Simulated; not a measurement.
# N4Cd2Bi2Ba2, PBE with spin-orbit coupling: a self-consistent calculation at fixed positions

Program: an electronic-structure code (development build), plane waves with its own PAW datasets. The cell is a known structure type with other elements put in, at an estimated volume. It was generated, and needn't be a real material.

## Input

Lengths are in Å, energies in eV and positions fractional. Keys for the starting density, mixing and convergence are left out.

```yaml
crystal:
  lattice:
    - [5.691605, 0.0, 0.0]
    - [2.845802, -6.596736, 0.0]
    - [0.0, 0.0, -5.477083]
  atoms:
    - { symbol: "N", position: [0.251, 0.0, 0.0] }
    - { symbol: "N", position: [0.749, 0.0, 0.5] }
    - { symbol: "N", position: [0.749, 0.0, 0.0] }
    - { symbol: "N", position: [0.251, 0.0, 0.5] }
    - { symbol: Cd, position: [0.748, 0.504, 0.75] }
    - { symbol: Cd, position: [0.252, 0.496, 0.25] }
    - { symbol: Bi, position: [0.0689, 0.8622, 0.75] }
    - { symbol: Bi, position: [0.9311, 0.1378, 0.25] }
    - { symbol: Ba, position: [0.3971, 0.2058, 0.75] }
    - { symbol: Ba, position: [0.6029, 0.7942, 0.25] }
kpoints:
  mp_grid: { grid: [4, 3, 4], shift: [0.0, 0.5, 0.0] }
magnetization:
  noncollinear: true
  spin_orbit: true
scf:
  occupations: { method: fermi_dirac }
hamiltonian:
  pseudopotentials: { kind: paw_fr }
  xc: pbe
basis:
  ecutwfc: 420
```

## Result

- Free energy: -54828.8016 eV per cell, -5482.8802 eV per atom (its zero depends on the PAW datasets)
- Energy extrapolated to zero smearing: -54828.7074 eV per cell
- Valence electrons: 110
- k-points at the start of the run: 21
- Spin: spinor wavefunctions, with every site's spin moment under 0.01 μB

Electrons near each atom are the smooth valence density's integral over a sphere (radii in Å: N 1.02, Cd 1.40, Bi 1.40, Ba 1.40). The spheres may overlap, only waves up to 11 Å⁻¹ are summed, and the values aren't ionic charges.

| Atom | Electrons |
|---|---|
| N 1 | 4.85 |
| N 2 | 4.85 |
| N 3 | 4.85 |
| N 4 | 4.85 |
| Cd 5 | 18.68 |
| Cd 6 | 18.68 |
| Bi 7 | 13.13 |
| Bi 8 | 13.13 |
| Ba 9 | 7.68 |
| Ba 10 | 7.68 |

Long-wave Fourier components of the smooth valence density, as its integral over the cell times exp(-iG·r), in electrons:

| h k l | d, Å | Re | Im |
|---|---|---|---|
| 0 1 0 | 6.597 | 3.44 | 0.00 |
| 1 0 0 | 5.226 | 9.83 | 0.00 |
| 1 1 0 | 5.226 | 9.83 | 0.00 |
| 0 1 1 | 4.214 | -5.87 | 0.00 |
| 0 1 -1 | 4.214 | 5.87 | 0.00 |
| 1 0 1 | 3.781 | -16.4 | 0.00 |
| 1 0 -1 | 3.781 | 16.4 | 0.00 |
| 1 1 1 | 3.781 | 16.4 | 0.00 |
| 1 1 -1 | 3.781 | -16.4 | 0.00 |
| 1 2 0 | 3.480 | 8.91 | 0.00 |
| 1 -1 0 | 3.480 | 8.91 | 0.00 |
| 0 2 0 | 3.298 | 33.5 | 0.00 |
| 1 2 1 | 2.937 | -47.7 | 0.00 |
| 1 2 -1 | 2.937 | 47.7 | 0.00 |

This state isn't known to be the ground state.
